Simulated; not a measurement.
# Ag5Sr, PBE: a self-consistent calculation at fixed positions

Program: an electronic-structure code (development build), plane waves with its own PAW datasets. The cell is strained, with displaced atoms. It was generated, and needn't be a real material.

## Input

Lengths are in Å, energies in eV and positions fractional. Keys for the starting density, mixing and convergence are left out.

```yaml
crystal:
  lattice:
    - [2.826465, 4.951121, -0.080282]
    - [-2.823794, 4.949579, -0.084534]
    - [0.003461, -0.07745, 4.561326]
  atoms:
    - { symbol: Ag, position: [0.334606, 0.343793, 0.988731] }
    - { symbol: Ag, position: [0.677533, 0.673709, 0.000766] }
    - { symbol: Ag, position: [0.495757, 0.495871, 0.503757] }
    - { symbol: Ag, position: [0.502761, 0.995578, 0.501247] }
    - { symbol: Ag, position: [0.994252, 0.490149, 0.503273] }
    - { symbol: Sr, position: [0.003212, 0.016437, 0.996315] }
kpoints:
  mp_grid: { grid: [4, 4, 4], shift: [0.0, 0.5, 0.5] }
magnetization:
  spin_polarized: false
scf:
  occupations: { method: gaussian, width: 0.116 }
  lower_state_search: "off"
hamiltonian:
  pseudopotentials: { kind: paw }
  xc: pbe
basis:
  ecutwfc: 420
```

## Result

- Free energy: -41498.0129 eV per cell, -6916.3355 eV per atom (its zero depends on the PAW datasets)
- Energy extrapolated to zero smearing: -41498.0010 eV per cell
- Valence electrons: 105
- k-points at the start of the run: 32
- Spin: not polarised

Electrons near each atom are the smooth valence density's integral over a sphere (radii in Å: Ag 1.40, Sr 1.40). The spheres may overlap, only waves up to 11 Å⁻¹ are summed, and the values aren't ionic charges.

| Atom | Electrons |
|---|---|
| Ag 1 | 18.13 |
| Ag 2 | 18.13 |
| Ag 3 | 18.11 |
| Ag 4 | 18.13 |
| Ag 5 | 18.14 |
| Sr 6 | 8.00 |

Long-wave Fourier components of the smooth valence density, as its integral over the cell times exp(-iG·r), in electrons:

| h k l | d, Å | Re | Im |
|---|---|---|---|
| 1 1 0 | 4.948 | -25.8 | -0.22 |
| 1 0 0 | 4.908 | -24.4 | 0.88 |
| 0 1 0 | 4.906 | -25.5 | -0.80 |
| 0 0 1 | 4.559 | -9.05 | 2.01 |
| 1 1 -1 | 3.411 | 5.71 | 1.74 |
| 0 1 -1 | 3.370 | 4.05 | 1.96 |
| 1 0 -1 | 3.366 | 5.07 | 0.54 |
| 1 0 1 | 3.315 | 6.76 | -0.43 |
| 0 1 1 | 3.310 | 5.74 | 0.20 |
| 1 1 1 | 3.298 | 3.77 | 1.07 |
| 2 1 0 | 2.850 | 16.3 | -6.45 |
| 1 2 0 | 2.848 | 15.9 | -4.03 |
| 1 -1 0 | 2.825 | 16.3 | 1.62 |
| 2 2 0 | 2.474 | 25.4 | 4.42 |

This state isn't known to be the ground state.
